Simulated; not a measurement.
# Cr2As4, a composed functional: a self-consistent calculation at fixed positions

Program: an electronic-structure code (development build), plane waves with its own PAW datasets. The cell is a known structure type with other elements put in, at an estimated volume. It was generated, and needn't be a real material.

## Input

Lengths are in Å, energies in eV and positions fractional. Keys for the starting density, mixing and convergence are left out.

```yaml
crystal:
  lattice:
    - [5.296164, 0.0, 0.0]
    - [0.0, 5.980114, 0.0]
    - [0.0, 0.0, 2.879462]
  atoms:
    - { symbol: Cr, position: [0.0, 0.0, 0.0], spin: 3.0 }
    - { symbol: Cr, position: [0.5, 0.5, 0.5], spin: 3.0 }
    - { symbol: As, position: [0.1763, 0.3624, 0.0] }
    - { symbol: As, position: [0.8237, 0.6376, 0.0] }
    - { symbol: As, position: [0.6763, 0.1376, 0.5] }
    - { symbol: As, position: [0.3237, 0.8624, 0.5] }
kpoints:
  mp_grid: { grid: [4, 3, 6], shift: [0, 0, 0] }
magnetization:
  spin_polarized: true
scf:
  occupations: { method: fermi_dirac, width: 0.0591 }
hamiltonian:
  pseudopotentials: { kind: paw }
  xc:
    exchange: hjs_pbesol
    correlation: pbesol
    exx: { coeff: 0.288, omega: 0.18 }
basis:
  ecutwfc: 420
```

## Result

- Free energy: -26029.0263 eV per cell, -4338.1711 eV per atom (its zero depends on the PAW datasets)
- Energy extrapolated to zero smearing: -26029.0262 eV per cell
- Valence electrons: 88
- k-points at the start of the run: 24
- Spin: collinear
- Total spin moment of the cell: about 4.0 μB

Electrons near each atom are the smooth valence density's integral over a sphere (radii in Å: Cr 1.40, As 1.40). The spheres may overlap, only waves up to 11 Å⁻¹ are summed, and the values aren't ionic charges. The spin moments are the program's own, from other spheres that don't overlap.

| Atom | Electrons | Spin moment, μB |
|---|---|---|
| Cr 1 | 14.02 | 1.95 |
| Cr 2 | 14.02 | 1.95 |
| As 3 | 14.40 | -0.08 |
| As 4 | 14.40 | -0.08 |
| As 5 | 14.40 | -0.08 |
| As 6 | 14.40 | -0.08 |

Long-wave Fourier components of the smooth valence density, as the integral over the cell of the density times exp(-iG·r), in electrons:

| h k l | d, Å | Re | Im |
|---|---|---|---|
| 1 1 0 | 3.965 | 8.43 | 0.00 |
| 1 -1 0 | 3.965 | 8.43 | 0.00 |
| 0 2 0 | 2.990 | 12.5 | 0.00 |
| 2 0 0 | 2.648 | -5.08 | 0.00 |
| 1 2 0 | 2.604 | 32.1 | 0.00 |
| 1 -2 0 | 2.604 | -32.1 | 0.00 |
| 0 1 1 | 2.594 | -6.59 | 0.00 |
| 0 1 -1 | 2.594 | -6.59 | 0.00 |
| 1 0 1 | 2.530 | 32.5 | 0.00 |
| 1 0 -1 | 2.530 | 32.5 | 0.00 |
| 2 1 0 | 2.421 | -20.8 | 0.00 |
| 2 -1 0 | 2.421 | 20.8 | 0.00 |
| 1 1 1 | 2.330 | -22.5 | 0.00 |
| 1 1 -1 | 2.330 | -22.5 | 0.00 |

This state isn't known to be the ground state.
